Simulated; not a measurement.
# V2Na2F4O4, PBE: a self-consistent calculation at fixed positions

Program: an electronic-structure code (development build), plane waves with its own PAW datasets. The cell is strained, with displaced atoms. It was generated, and needn't be a real material.

## Input

Lengths are in Å, energies in eV and positions fractional. Keys for the starting density, mixing and convergence are left out.

```yaml
crystal:
  lattice:
    - [6.144157, 0.044196, 0.196449]
    - [0.025155, 3.708934, 0.134571]
    - [-2.208287, 0.233051, 6.764304]
  atoms:
    - { symbol: V, position: [0.363001, 0.23296, 0.273203] }
    - { symbol: V, position: [0.630297, 0.756263, 0.695652] }
    - { symbol: Na, position: [0.123664, 0.250811, 0.701903] }
    - { symbol: Na, position: [0.865597, 0.728875, 0.283645] }
    - { symbol: F, position: [0.121567, 0.265499, 0.388977] }
    - { symbol: F, position: [0.891109, 0.732781, 0.627027] }
    - { symbol: F, position: [0.648856, 0.257563, 0.260099] }
    - { symbol: F, position: [0.369283, 0.748336, 0.738132] }
    - { symbol: O, position: [0.579201, 0.266634, 0.638938] }
    - { symbol: O, position: [0.410387, 0.762957, 0.355379] }
    - { symbol: O, position: [0.223157, 0.246296, 0.03731] }
    - { symbol: O, position: [0.77594, 0.733901, 0.945505] }
kpoints:
  mp_grid: { grid: [3, 5, 3], shift: [0.0, 0.5, 0.0] }
magnetization:
  spin_polarized: false
scf:
  occupations: { method: fermi_dirac }
  lower_state_search: "off"
hamiltonian:
  pseudopotentials: { kind: paw }
  xc: pbe
basis:
  ecutwfc: 420
```

## Result

- Free energy: -14309.7500 eV per cell, -1192.4792 eV per atom (its zero depends on the PAW datasets)
- Energy extrapolated to zero smearing: -14309.7498 eV per cell
- Valence electrons: 96
- k-points at the start of the run: 23
- Spin: not polarised

Electrons near each atom are the smooth valence density's integral over a sphere (radii in Å: V 1.40, Na 1.40, F 0.96, O 0.95). The spheres may overlap, only waves up to 11 Å⁻¹ are summed, and the values aren't ionic charges.

| Atom | Electrons |
|---|---|
| V 1 | 14.02 |
| V 2 | 14.14 |
| Na 3 | 8.41 |
| Na 4 | 8.39 |
| F 5 | 6.73 |
| F 6 | 6.77 |
| F 7 | 6.75 |
| F 8 | 6.78 |
| O 9 | 5.67 |
| O 10 | 5.67 |
| O 11 | 5.62 |
| O 12 | 5.54 |

Long-wave Fourier components of the smooth valence density, as its integral over the cell times exp(-iG·r), in electrons:

| h k l | d, Å | Re | Im |
|---|---|---|---|
| 0 0 1 | 6.818 | -16.6 | 0.28 |
| 1 0 0 | 5.899 | -10.1 | -0.11 |
| 1 0 -1 | 5.250 | 9.55 | -0.73 |
| 1 0 1 | 3.946 | -4.99 | -0.03 |
| 0 1 0 | 3.701 | -1.70 | -0.06 |
| 0 0 2 | 3.409 | -32.0 | -3.54 |
| 1 0 -2 | 3.393 | 5.82 | -2.24 |
| 0 1 1 | 3.356 | -17.4 | -1.21 |
| 1 1 0 | 3.186 | -27.6 | -3.03 |
| 0 1 -1 | 3.159 | 17.9 | -0.17 |
| 1 -1 0 | 3.087 | 23.0 | -1.56 |
| 1 -1 -1 | 3.061 | 17.5 | -3.16 |
| 2 0 -1 | 3.036 | -27.0 | -0.98 |
| 1 1 -1 | 2.991 | -13.4 | 0.38 |

This state isn't known to be the ground state.
